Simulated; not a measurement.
# K2Br2O6C, PBE: a self-consistent calculation at fixed positions

Program: an electronic-structure code (development build), plane waves with its own PAW datasets. The cell is a crystal's, with a point defect. It was generated, and needn't be a real material.

## Input

Lengths are in Å, energies in eV and positions fractional. Keys for the starting density, mixing and convergence are left out.

```yaml
crystal:
  lattice:
    - [4.446338, 0.001474, -0.005065]
    - [0.623267, 8.917378, -0.001474]
    - [0.305217, 0.290454, 4.431401]
  atoms:
    - { symbol: K, position: [0.993721, 0.008276, 0.996272] }
    - { symbol: K, position: [0.988927, 0.507853, 0.975641] }
    - { symbol: Br, position: [0.492833, 0.248645, 0.499238] }
    - { symbol: Br, position: [0.484914, 0.753007, 0.491748] }
    - { symbol: O, position: [0.578265, 0.264755, 0.110493] }
    - { symbol: O, position: [0.619905, 0.814631, 0.149227] }
    - { symbol: O, position: [0.146307, 0.290521, 0.58331] }
    - { symbol: O, position: [0.144034, 0.7851, 0.573487] }
    - { symbol: O, position: [0.558589, 0.063709, 0.576884] }
    - { symbol: O, position: [0.566258, 0.556344, 0.549194] }
    - { symbol: C, position: [0.421299, 0.196953, 0.94276] }
kpoints:
  mp_grid: { grid: [4, 2, 4], shift: [0.5, 0.5, 0.0] }
magnetization:
  spin_polarized: false
scf:
  occupations: { method: fermi_dirac }
  lower_state_search: "off"
hamiltonian:
  pseudopotentials: { kind: paw }
  xc: pbe
basis:
  ecutwfc: 420
```

## Result

- Free energy: -12280.7810 eV per cell, -1116.4346 eV per atom (its zero depends on the PAW datasets)
- Energy extrapolated to zero smearing: -12280.7589 eV per cell
- Valence electrons: 72
- k-points at the start of the run: 16
- Spin: not polarised

Electrons near each atom are the smooth valence density's integral over a sphere (radii in Å: K 1.40, Br 1.40, O 0.95, C 1.06). The spheres may overlap, only waves up to 11 Å⁻¹ are summed, and the values aren't ionic charges.

| Atom | Electrons |
|---|---|
| K 1 | 7.89 |
| K 2 | 7.82 |
| Br 3 | 8.63 |
| Br 4 | 8.39 |
| O 5 | 6.09 |
| O 6 | 5.71 |
| O 7 | 5.83 |
| O 8 | 5.86 |
| O 9 | 5.72 |
| O 10 | 5.62 |
| C 11 | 4.51 |

Long-wave Fourier components of the smooth valence density, as its integral over the cell times exp(-iG·r), in electrons:

| h k l | d, Å | Re | Im |
|---|---|---|---|
| 0 1 0 | 8.898 | 2.93 | -4.18 |
| 0 2 0 | 4.449 | -8.10 | -0.73 |
| 0 0 1 | 4.432 | -4.50 | 3.65 |
| 1 0 0 | 4.427 | -9.72 | 0.53 |
| 0 1 1 | 4.075 | 4.81 | -4.97 |
| 1 1 0 | 4.071 | -4.23 | 3.96 |
| 0 1 -1 | 3.868 | 0.05 | -2.38 |
| 1 -1 0 | 3.863 | 0.07 | -3.27 |
| 0 2 1 | 3.248 | 14.8 | 6.40 |
| 1 2 0 | 3.246 | 15.3 | 12.0 |
| 1 0 1 | 3.235 | 18.8 | 11.3 |
| 1 1 1 | 3.139 | -2.85 | 2.52 |
| 0 2 -1 | 3.042 | 5.15 | -2.22 |
| 1 -2 0 | 3.040 | 9.77 | 1.13 |

This state isn't known to be the ground state.
